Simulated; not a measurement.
# Rb2Au2Te2, PBE: a self-consistent calculation at fixed positions

Program: an electronic-structure code (development build), plane waves with its own PAW datasets. The cell is a crystal's, with a point defect. It was generated, and needn't be a real material.

## Input

Lengths are in Å, energies in eV and positions fractional. Keys for the starting density, mixing and convergence are left out.

```yaml
crystal:
  lattice:
    - [4.845145, -0.050604, 0.04904]
    - [-2.466397, 4.18316, -0.042083]
    - [0.108702, -0.044952, 10.385251]
  atoms:
    - { symbol: Rb, position: [0.021381, 0.0167, 0.005543] }
    - { symbol: Au, position: [0.981492, 0.002682, 0.501119] }
    - { symbol: Te, position: [0.344605, 0.664312, 0.766231] }
    - { symbol: Te, position: [0.661764, 0.326162, 0.243252] }
    - { symbol: Rb, position: [0.329418, 0.641431, 0.241864] }
    - { symbol: Au, position: [0.659216, 0.33288, 0.743368] }
kpoints:
  mp_grid: { grid: [4, 4, 2], shift: [0.0, 0.0, 0.5] }
magnetization:
  spin_polarized: false
scf:
  occupations: { method: cold, width: 0.0202 }
  lower_state_search: "off"
hamiltonian:
  pseudopotentials: { kind: paw }
  xc: pbe
basis:
  ecutwfc: 420
```

## Result

- Free energy: -46791.3667 eV per cell, -7798.5611 eV per atom (its zero depends on the PAW datasets)
- Energy extrapolated to zero smearing: -46791.3667 eV per cell
- Valence electrons: 88
- k-points at the start of the run: 16
- Spin: not polarised

Electrons near each atom are the smooth valence density's integral over a sphere (radii in Å: Rb 1.40, Au 1.40, Te 1.40). The spheres may overlap, only waves up to 11 Å⁻¹ are summed, and the values aren't ionic charges.

| Atom | Electrons |
|---|---|
| Rb 1 | 7.46 |
| Au 2 | 17.54 |
| Te 3 | 14.03 |
| Te 4 | 14.27 |
| Rb 5 | 7.72 |
| Au 6 | 17.73 |

Long-wave Fourier components of the smooth valence density, as the integral over the cell of the density times exp(-iG·r), in electrons:

| h k l | d, Å | Re | Im |
|---|---|---|---|
| 0 0 1 | 10.383 | -8.18 | 9.62 |
| 0 0 2 | 5.192 | -25.9 | -1.09 |
| 1 -1 0 | 4.224 | 0.22 | -5.52 |
| 0 1 0 | 4.157 | -2.06 | -9.56 |
| 1 0 0 | 4.148 | -3.28 | 8.60 |
| 1 -1 1 | 3.943 | -11.8 | -4.14 |
| 1 -1 -1 | 3.883 | -6.58 | 2.80 |
| 0 1 -1 | 3.870 | -5.98 | 5.14 |
| 1 0 1 | 3.870 | -6.92 | -9.01 |
| 0 1 1 | 3.848 | -12.8 | -3.29 |
| 1 0 -1 | 3.834 | -11.8 | 1.80 |
| 0 0 3 | 3.461 | -12.1 | -7.69 |
| 1 -1 2 | 3.312 | 31.2 | 7.99 |
| 1 0 2 | 3.262 | 39.6 | -6.48 |

This state isn't known to be the ground state.
